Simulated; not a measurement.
# F4V2, HSE06: a self-consistent calculation at fixed positions

Program: an electronic-structure code (development build), plane waves with its own PAW datasets. The cell is strained, with displaced atoms. It was generated, and needn't be a real material.

## Input

Lengths are in Å, energies in eV and positions fractional. Keys for the starting density, mixing and convergence are left out.

```yaml
crystal:
  lattice:
    - [4.688765, -0.010816, 0.036142]
    - [-0.010816, 4.671003, 0.012719]
    - [0.024343, 0.008566, 3.128691]
  atoms:
    - { symbol: F, position: [0.295654, 0.283295, 0.994197] }
    - { symbol: F, position: [0.186733, 0.793664, 0.491201] }
    - { symbol: F, position: [0.693156, 0.695618, 0.029589] }
    - { symbol: F, position: [0.799893, 0.212501, 0.495361] }
    - { symbol: V, position: [0.004006, 0.987478, 0.987765], spin: 2.0 }
    - { symbol: V, position: [0.488245, 0.511759, 0.50029], spin: -2.0 }
kpoints:
  mp_grid: { grid: [2, 2, 4], shift: [0, 0, 0] }
magnetization:
  spin_polarized: true
scf:
  occupations: { method: cold, width: 0.1212 }
hamiltonian:
  pseudopotentials: { kind: paw }
  xc: hse06
basis:
  ecutwfc: 420
```

## Result

The hybrid ran on the mesh above. Its free energy and density were then corrected to a 4×4×6 mesh, by adding the change that a PBE run showed between the two meshes.

- Free energy: -9061.6724 eV per cell, -1510.2787 eV per atom (its zero depends on the PAW datasets)
- Valence electrons: 54
- k-points at the start of the run: 12
- Spin: collinear
- Total spin moment of the cell: about 0.0 μB

Electrons near each atom are the smooth valence density's integral over a sphere (radii in Å: F 0.96, V 1.40). The spheres may overlap, only waves up to 11 Å⁻¹ are summed, and the values aren't ionic charges. The spin moments are the program's own, from other spheres that don't overlap.

| Atom | Electrons | Spin moment, μB |
|---|---|---|
| F 1 | 6.83 | 0.00 |
| F 2 | 6.86 | 0.01 |
| F 3 | 6.84 | -0.01 |
| F 4 | 6.80 | 0.00 |
| V 5 | 12.60 | 2.14 |
| V 6 | 12.59 | -2.14 |

Long-wave Fourier components of the smooth valence density, as its integral over the cell times exp(-iG·r), in electrons:

| h k l | d, Å | Re | Im |
|---|---|---|---|
| 1 0 0 | 4.688 | 0.43 | -0.97 |
| 0 1 0 | 4.671 | -0.25 | 1.26 |
| 1 -1 0 | 3.317 | 19.7 | -0.55 |
| 1 1 0 | 3.301 | 19.7 | -0.23 |
| 0 0 1 | 3.128 | -0.11 | -0.64 |
| 1 0 1 | 2.621 | 9.49 | 0.72 |
| 0 1 1 | 2.606 | 11.0 | 0.56 |
| 0 1 -1 | 2.593 | 8.69 | -0.91 |
| 1 0 -1 | 2.584 | 7.45 | -0.67 |
| 2 0 0 | 2.344 | -0.69 | -0.46 |
| 0 2 0 | 2.336 | -2.30 | -0.67 |
| 1 1 1 | 2.288 | -17.3 | 0.10 |
| 1 -1 1 | 2.284 | 16.6 | -1.38 |
| 1 -1 -1 | 2.268 | 16.5 | -1.69 |

This state isn't known to be the ground state. A hybrid can settle in a wrong state on a partly filled d or f shell, so these values are doubtful.
